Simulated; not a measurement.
# Pt2Yb2P2, PBE: a self-consistent calculation at fixed positions

Program: an electronic-structure code (development build), plane waves with its own PAW datasets. The cell is a known structure type with other elements put in, then strained and with its atoms displaced. It was generated, and needn't be a real material.

## Input

Lengths are in Å, energies in eV and positions fractional. Keys for the starting density, mixing and convergence are left out.

```yaml
crystal:
  lattice:
    - [4.35668, -0.01588, -0.052406]
    - [-2.192092, 3.78741, -0.063772]
    - [-0.087341, -0.173153, 7.422718]
  atoms:
    - { symbol: Pt, position: [0.29859, 0.672895, 0.04685] }
    - { symbol: Pt, position: [0.690436, 0.362177, 0.562493] }
    - { symbol: Yb, position: [0.998139, 0.02135, 0.268257] }
    - { symbol: Yb, position: [0.010375, 0.005132, 0.755287] }
    - { symbol: P, position: [0.36868, 0.704693, 0.463266] }
    - { symbol: P, position: [0.671077, 0.307838, 0.974453] }
kpoints:
  mp_grid: { grid: [5, 5, 3], shift: [0.0, 0.5, 0.5] }
magnetization:
  spin_polarized: false
scf:
  occupations: { method: fermi_dirac }
  lower_state_search: "off"
hamiltonian:
  pseudopotentials: { kind: paw }
  xc: pbe
basis:
  ecutwfc: 420
```

## Result

- Free energy: -54153.3466 eV per cell, -9025.5578 eV per atom (its zero depends on the PAW datasets)
- Energy extrapolated to zero smearing: -54153.1872 eV per cell
- Valence electrons: 94
- k-points at the start of the run: 38
- Spin: not polarised

Electrons near each atom are the smooth valence density's integral over a sphere (radii in Å: Pt 1.40, Yb 1.40, P 1.39). The spheres may overlap, only waves up to 11 Å⁻¹ are summed, and the values aren't ionic charges.

| Atom | Electrons |
|---|---|
| Pt 1 | 17.02 |
| Pt 2 | 16.99 |
| Yb 3 | 22.02 |
| Yb 4 | 22.06 |
| P 5 | 4.47 |
| P 6 | 4.55 |

Long-wave Fourier components of the smooth valence density, as its integral over the cell times exp(-iG·r), in electrons:

| h k l | d, Å | Re | Im |
|---|---|---|---|
| 0 0 1 | 7.415 | -1.20 | 1.38 |
| 1 -1 0 | 3.787 | 18.3 | 0.10 |
| 0 1 0 | 3.776 | 20.6 | -1.40 |
| 1 0 0 | 3.760 | 25.1 | -0.93 |
| 0 0 2 | 3.707 | -11.7 | -8.85 |
| 0 1 -1 | 3.431 | -5.50 | 16.0 |
| 1 0 -1 | 3.415 | 6.65 | -17.6 |
| 1 -1 1 | 3.376 | 5.78 | 14.7 |
| 1 -1 -1 | 3.368 | -14.9 | 13.5 |
| 0 1 1 | 3.303 | 5.82 | 13.5 |
| 1 0 1 | 3.295 | -7.21 | -18.1 |
| 0 1 -2 | 2.710 | -39.1 | -6.77 |
| 1 0 -2 | 2.700 | -37.9 | -8.24 |
| 1 -1 2 | 2.653 | -42.7 | 8.84 |

This state isn't known to be the ground state.
